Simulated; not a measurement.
# SrNiO3, r2SCANh: a self-consistent calculation at fixed positions

Program: an electronic-structure code (development build), plane waves with its own PAW datasets. The cell is a known structure type with other elements put in, at an estimated volume. It was generated, and needn't be a real material.

## Input

Lengths are in Å, energies in eV and positions fractional. Keys for the starting density, mixing and convergence are left out.

```yaml
crystal:
  lattice:
    - [3.713983, 0.0, 0.0]
    - [0.0, 3.713983, 0.0]
    - [0.0, 0.0, 3.713983]
  atoms:
    - { symbol: Sr, position: [0.0, 0.0, 0.0] }
    - { symbol: Ni, position: [0.5, 0.5, 0.5], spin: 2.0 }
    - { symbol: O, position: [0.0, 0.5, 0.5] }
    - { symbol: O, position: [0.5, 0.0, 0.5] }
    - { symbol: O, position: [0.5, 0.5, 0.0] }
kpoints:
  mp_grid: { grid: [5, 5, 5], shift: [0, 0, 0] }
magnetization:
  spin_polarized: true
scf:
  occupations: { method: gaussian, width: 0.1427 }
hamiltonian:
  pseudopotentials: { kind: paw }
  xc: r2scanh
basis:
  ecutwfc: 500
```

## Result

- Free energy: -11105.0656 eV per cell, -2221.0131 eV per atom (its zero depends on the PAW datasets)
- Energy extrapolated to zero smearing: -11105.0638 eV per cell
- Valence electrons: 46
- k-points at the start of the run: 10
- Spin: collinear
- Total spin moment of the cell: about 0.0 μB

Electrons near each atom are the smooth valence density's integral over a sphere (radii in Å: Sr 1.40, Ni 1.38, O 0.95). The spheres may overlap, only waves up to 11 Å⁻¹ are summed, and the values aren't ionic charges. The spin moments are the program's own, from other spheres that don't overlap.

| Atom | Electrons | Spin moment, μB |
|---|---|---|
| Sr 1 | 8.20 | 0.01 |
| Ni 2 | 19.21 | 0.86 |
| O 3 | 5.73 | -0.29 |
| O 4 | 5.73 | -0.29 |
| O 5 | 5.73 | -0.29 |

Long-wave Fourier components of the smooth valence density, as its integral over the cell times exp(-iG·r), in electrons:

| h k l | d, Å | Re | Im |
|---|---|---|---|
| 0 0 1 | 3.714 | -13.7 | 0.00 |
| 0 1 0 | 3.714 | -13.7 | 0.00 |
| 1 0 0 | 3.714 | -13.7 | 0.00 |
| 0 1 1 | 2.626 | 12.3 | 0.00 |
| 0 1 -1 | 2.626 | 12.3 | 0.00 |
| 1 0 1 | 2.626 | 12.3 | 0.00 |
| 1 0 -1 | 2.626 | 12.3 | 0.00 |
| 1 1 0 | 2.626 | 12.3 | 0.00 |
| 1 -1 0 | 2.626 | 12.3 | 0.00 |
| 1 1 1 | 2.144 | 1.68 | 0.00 |
| 1 1 -1 | 2.144 | 1.68 | 0.00 |
| 1 -1 1 | 2.144 | 1.68 | 0.00 |
| 1 -1 -1 | 2.144 | 1.68 | 0.00 |
| 0 0 2 | 1.857 | 19.7 | 0.00 |

This state isn't known to be the ground state.
